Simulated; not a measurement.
# Cu2Ir4S8, r2SCAN: a self-consistent calculation at fixed positions

Program: an electronic-structure code (development build), plane waves with its own PAW datasets. The cell is a known structure type with other elements put in, at an estimated volume. It was generated, and needn't be a real material.

## Input

Lengths are in Å, energies in eV and positions fractional. Keys for the starting density, mixing and convergence are left out.

```yaml
crystal:
  lattice:
    - [0.0, 4.911261, 4.911261]
    - [4.911261, 0.0, 4.911261]
    - [4.911261, 4.911261, 0.0]
  atoms:
    - { symbol: Cu, position: [0.0, 0.0, 0.0] }
    - { symbol: Cu, position: [0.25, 0.25, 0.25] }
    - { symbol: Ir, position: [0.625, 0.625, 0.625] }
    - { symbol: Ir, position: [0.125, 0.625, 0.625] }
    - { symbol: Ir, position: [0.625, 0.625, 0.125] }
    - { symbol: Ir, position: [0.625, 0.125, 0.625] }
    - { symbol: S, position: [0.384, 0.384, 0.384] }
    - { symbol: S, position: [0.402, 0.866, 0.866] }
    - { symbol: S, position: [0.384, 0.384, 0.848] }
    - { symbol: S, position: [0.866, 0.402, 0.866] }
    - { symbol: S, position: [0.848, 0.384, 0.384] }
    - { symbol: S, position: [0.866, 0.866, 0.866] }
    - { symbol: S, position: [0.384, 0.848, 0.384] }
    - { symbol: S, position: [0.866, 0.866, 0.402] }
kpoints:
  mp_grid: { grid: [3, 3, 3], shift: [0.0, 0.0, 0.0] }
magnetization:
  spin_polarized: false
scf:
  occupations: { method: fermi_dirac }
  lower_state_search: "off"
hamiltonian:
  pseudopotentials: { kind: paw }
  xc: r2scan
basis:
  ecutwfc: 500
```

## Result

- Free energy: -68310.9410 eV per cell, -4879.3529 eV per atom (its zero depends on the PAW datasets)
- Energy extrapolated to zero smearing: -68310.8295 eV per cell
- Valence electrons: 154
- k-points at the start of the run: 4
- Spin: not polarised

Electrons near each atom are the smooth valence density's integral over a sphere (radii in Å: Cu 1.40, Ir 1.40, S 1.32). The spheres may overlap, only waves up to 11 Å⁻¹ are summed, and the values aren't ionic charges.

| Atom | Electrons |
|---|---|
| Cu 1 | 18.76 |
| Cu 2 | 18.76 |
| Ir 3 | 16.28 |
| Ir 4 | 16.28 |
| Ir 5 | 16.28 |
| Ir 6 | 16.28 |
| S 7 | 5.61 |
| S 8 | 5.61 |
| S 9 | 5.61 |
| S 10 | 5.61 |
| S 11 | 5.61 |
| S 12 | 5.61 |
| S 13 | 5.61 |
| S 14 | 5.61 |

Long-wave Fourier components of the smooth valence density, as its integral over the cell times exp(-iG·r), in electrons:

| h k l | d, Å | Re | Im |
|---|---|---|---|
| 0 0 1 | 5.671 | -5.23 | 5.23 |
| 0 1 0 | 5.671 | -5.23 | 5.23 |
| 1 0 0 | 5.671 | -5.23 | 5.23 |
| 1 1 1 | 5.671 | -5.23 | -5.23 |
| 0 1 -1 | 3.473 | 31.2 | 0.00 |
| 1 0 -1 | 3.473 | 31.2 | 0.00 |
| 1 1 2 | 3.473 | 31.2 | 0.00 |
| 1 2 1 | 3.473 | 31.2 | 0.00 |
| 1 -1 0 | 3.473 | 31.2 | 0.00 |
| 2 1 1 | 3.473 | 31.2 | 0.00 |
| 0 1 2 | 2.962 | 28.0 | 28.0 |
| 0 2 1 | 2.962 | 28.0 | 28.0 |
| 1 0 2 | 2.962 | 28.0 | 28.0 |
| 1 1 -1 | 2.962 | 28.0 | -28.0 |

This state isn't known to be the ground state.
